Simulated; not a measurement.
# Pd4In4Eu3, PBE: a self-consistent calculation at fixed positions

Program: an electronic-structure code (development build), plane waves with its own PAW datasets. The cell is a crystal's, with a point defect. It was generated, and needn't be a real material.

## Input

Lengths are in Å, energies in eV and positions fractional. Keys for the starting density, mixing and convergence are left out.

```yaml
crystal:
  lattice:
    - [7.429276, 0.129134, -0.014995]
    - [0.077128, 4.500997, 0.040327]
    - [-0.017112, 0.077049, 8.730394]
  atoms:
    - { symbol: Pd, position: [0.11196, 0.237652, 0.065214] }
    - { symbol: Pd, position: [0.394735, 0.758591, 0.597051] }
    - { symbol: Pd, position: [0.638599, 0.177582, 0.462579] }
    - { symbol: Pd, position: [0.86346, 0.77084, 0.917799] }
    - { symbol: In, position: [0.231098, 0.345279, 0.369337] }
    - { symbol: In, position: [0.261384, 0.6602, 0.874075] }
    - { symbol: In, position: [0.801547, 0.258519, 0.111176] }
    - { symbol: In, position: [0.734215, 0.733297, 0.6483] }
    - { symbol: Eu, position: [0.086226, 0.311744, 0.675963] }
    - { symbol: Eu, position: [0.508291, 0.155017, 0.780563] }
    - { symbol: Eu, position: [0.961248, 0.711491, 0.282763] }
kpoints:
  mp_grid: { grid: [3, 4, 2], shift: [0.5, 0.0, 0.5] }
magnetization:
  spin_polarized: false
scf:
  occupations: { method: fermi_dirac }
  lower_state_search: "off"
hamiltonian:
  pseudopotentials: { kind: paw }
  xc: pbe
basis:
  ecutwfc: 420
```

## Result

- Free energy: -76562.6510 eV per cell, -6960.2410 eV per atom (its zero depends on the PAW datasets)
- Energy extrapolated to zero smearing: -76561.3353 eV per cell
- Valence electrons: 175
- k-points at the start of the run: 12
- Spin: not polarised

Electrons near each atom are the smooth valence density's integral over a sphere (radii in Å: Pd 1.40, In 1.40, Eu 1.40). The spheres may overlap, only waves up to 11 Å⁻¹ are summed, and the values aren't ionic charges.

| Atom | Electrons |
|---|---|
| Pd 1 | 17.35 |
| Pd 2 | 17.39 |
| Pd 3 | 17.13 |
| Pd 4 | 17.23 |
| In 5 | 11.54 |
| In 6 | 11.64 |
| In 7 | 11.69 |
| In 8 | 11.74 |
| Eu 9 | 14.82 |
| Eu 10 | 14.95 |
| Eu 11 | 14.84 |

Long-wave Fourier components of the smooth valence density, as its integral over the cell times exp(-iG·r), in electrons:

| h k l | d, Å | Re | Im |
|---|---|---|---|
| 0 0 1 | 8.729 | -5.01 | 23.1 |
| 1 0 0 | 7.426 | 15.3 | 0.41 |
| 1 0 -1 | 5.669 | 26.1 | 26.5 |
| 1 0 1 | 5.644 | 36.5 | -24.3 |
| 0 1 0 | 4.498 | -2.91 | -8.36 |
| 0 0 2 | 4.365 | 2.78 | -5.12 |
| 0 1 1 | 4.028 | -17.2 | 3.64 |
| 0 1 -1 | 3.970 | 17.3 | -5.68 |
| 1 1 0 | 3.908 | -25.4 | 17.1 |
| 1 -1 0 | 3.790 | -6.55 | 13.7 |
| 1 0 -2 | 3.770 | -5.49 | 8.76 |
| 1 0 2 | 3.756 | -3.59 | 2.85 |
| 2 0 0 | 3.713 | -5.31 | -3.34 |
| 1 1 1 | 3.584 | 5.00 | -10.3 |

This state isn't known to be the ground state.
